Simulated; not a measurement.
# Cr7Cu4S16, r2SCAN: a self-consistent calculation at fixed positions

Program: an electronic-structure code (development build), plane waves with its own PAW datasets. The cell is a crystal's, with a point defect. It was generated, and needn't be a real material.

## Input

Lengths are in Å, energies in eV and positions fractional. Keys for the starting density, mixing and convergence are left out.

```yaml
crystal:
  lattice:
    - [-5.169845, -0.051377, 5.318781]
    - [5.067893, -0.026746, 5.216828]
    - [0.024631, 10.22082, -0.078123]
  atoms:
    - { symbol: Cr, position: [0.000207, 0.251709, 0.62107] }
    - { symbol: Cr, position: [0.510408, 0.746111, 0.128714] }
    - { symbol: Cr, position: [0.242817, 0.496121, 0.878872] }
    - { symbol: Cr, position: [0.752546, 0.997473, 0.377789] }
    - { symbol: Cr, position: [0.748251, 0.498484, 0.880838] }
    - { symbol: Cr, position: [0.99367, 0.750921, 0.627366] }
    - { symbol: Cr, position: [0.493156, 0.247147, 0.124454] }
    - { symbol: Cu, position: [0.99448, 0.997044, 0.000915] }
    - { symbol: Cu, position: [0.492269, 0.497008, 0.50284] }
    - { symbol: Cu, position: [0.005086, 0.492948, 0.248015] }
    - { symbol: Cu, position: [0.49383, 0.997113, 0.748086] }
    - { symbol: S, position: [0.005485, 0.761135, 0.381824] }
    - { symbol: S, position: [0.498733, 0.246769, 0.877328] }
    - { symbol: S, position: [0.243714, 0.000447, 0.127389] }
    - { symbol: S, position: [0.755887, 0.490595, 0.625536] }
    - { symbol: S, position: [0.248657, 0.501323, 0.128676] }
    - { symbol: S, position: [0.749396, 0.006773, 0.615939] }
    - { symbol: S, position: [0.007802, 0.252525, 0.879692] }
    - { symbol: S, position: [0.507106, 0.75036, 0.378395] }
    - { symbol: S, position: [0.252, 0.995436, 0.62917] }
    - { symbol: S, position: [0.750327, 0.502743, 0.12615] }
    - { symbol: S, position: [0.996442, 0.75113, 0.868526] }
    - { symbol: S, position: [0.497953, 0.24672, 0.377362] }
    - { symbol: S, position: [0.998085, 0.24708, 0.375619] }
    - { symbol: S, position: [0.490444, 0.746956, 0.875647] }
    - { symbol: S, position: [0.25591, 0.500197, 0.625348] }
    - { symbol: S, position: [0.742677, 0.987707, 0.121194] }
kpoints:
  mp_grid: { grid: [3, 3, 2], shift: [0.0, 0.5, 0.0] }
magnetization:
  spin_polarized: false
scf:
  occupations: { method: fermi_dirac }
  lower_state_search: "off"
hamiltonian:
  pseudopotentials: { kind: paw }
  xc: r2scan
basis:
  ecutwfc: 500
```

## Result

- Free energy: -64696.9203 eV per cell, -2396.1822 eV per atom (its zero depends on the PAW datasets)
- Energy extrapolated to zero smearing: -64696.2333 eV per cell
- Valence electrons: 270
- k-points at the start of the run: 10
- Spin: not polarised

Electrons near each atom are the smooth valence density's integral over a sphere (radii in Å: Cr 1.40, Cu 1.40, S 1.32). The spheres may overlap, only waves up to 11 Å⁻¹ are summed, and the values aren't ionic charges.

| Atom | Electrons |
|---|---|
| Cr 1 | 12.92 |
| Cr 2 | 12.93 |
| Cr 3 | 12.92 |
| Cr 4 | 12.95 |
| Cr 5 | 12.88 |
| Cr 6 | 12.93 |
| Cr 7 | 12.87 |
| Cu 8 | 18.83 |
| Cu 9 | 18.87 |
| Cu 10 | 18.79 |
| Cu 11 | 18.85 |
| S 12 | 5.16 |
| S 13 | 5.28 |
| S 14 | 5.15 |
| S 15 | 5.26 |
| S 16 | 5.30 |
| S 17 | 5.27 |
| S 18 | 5.27 |
| S 19 | 5.17 |
| S 20 | 5.22 |
| S 21 | 5.30 |
| S 22 | 5.31 |
| S 23 | 5.19 |
| S 24 | 5.19 |
| S 25 | 5.26 |
| S 26 | 5.29 |
| S 27 | 5.28 |

Long-wave Fourier components of the smooth valence density, as the integral over the cell of the density times exp(-iG·r), in electrons:

| h k l | d, Å | Re | Im |
|---|---|---|---|
| 0 0 1 | 10.220 | 9.04 | 9.01 |
| 1 0 0 | 7.414 | 0.62 | 11.5 |
| 0 1 0 | 7.270 | -12.3 | -0.57 |
| 1 0 -1 | 6.041 | -8.32 | -7.58 |
| 1 0 1 | 5.962 | 9.93 | -8.23 |
| 0 1 -1 | 5.944 | 8.06 | -8.33 |
| 0 1 1 | 5.904 | 6.76 | 9.31 |
| 1 1 0 | 5.267 | -2.24 | 12.5 |
| 1 -1 0 | 5.118 | 2.03 | 13.3 |
| 0 0 2 | 5.110 | 2.49 | -13.3 |
| 1 1 -1 | 4.710 | -9.72 | -9.21 |
| 1 1 1 | 4.653 | 6.09 | -7.74 |
| 1 -1 -1 | 4.585 | -9.66 | -7.19 |
| 1 -1 1 | 4.568 | 11.0 | -10.7 |

This state isn't known to be the ground state. Spin polarisation was switched off, and a magnetic state may lie much lower.
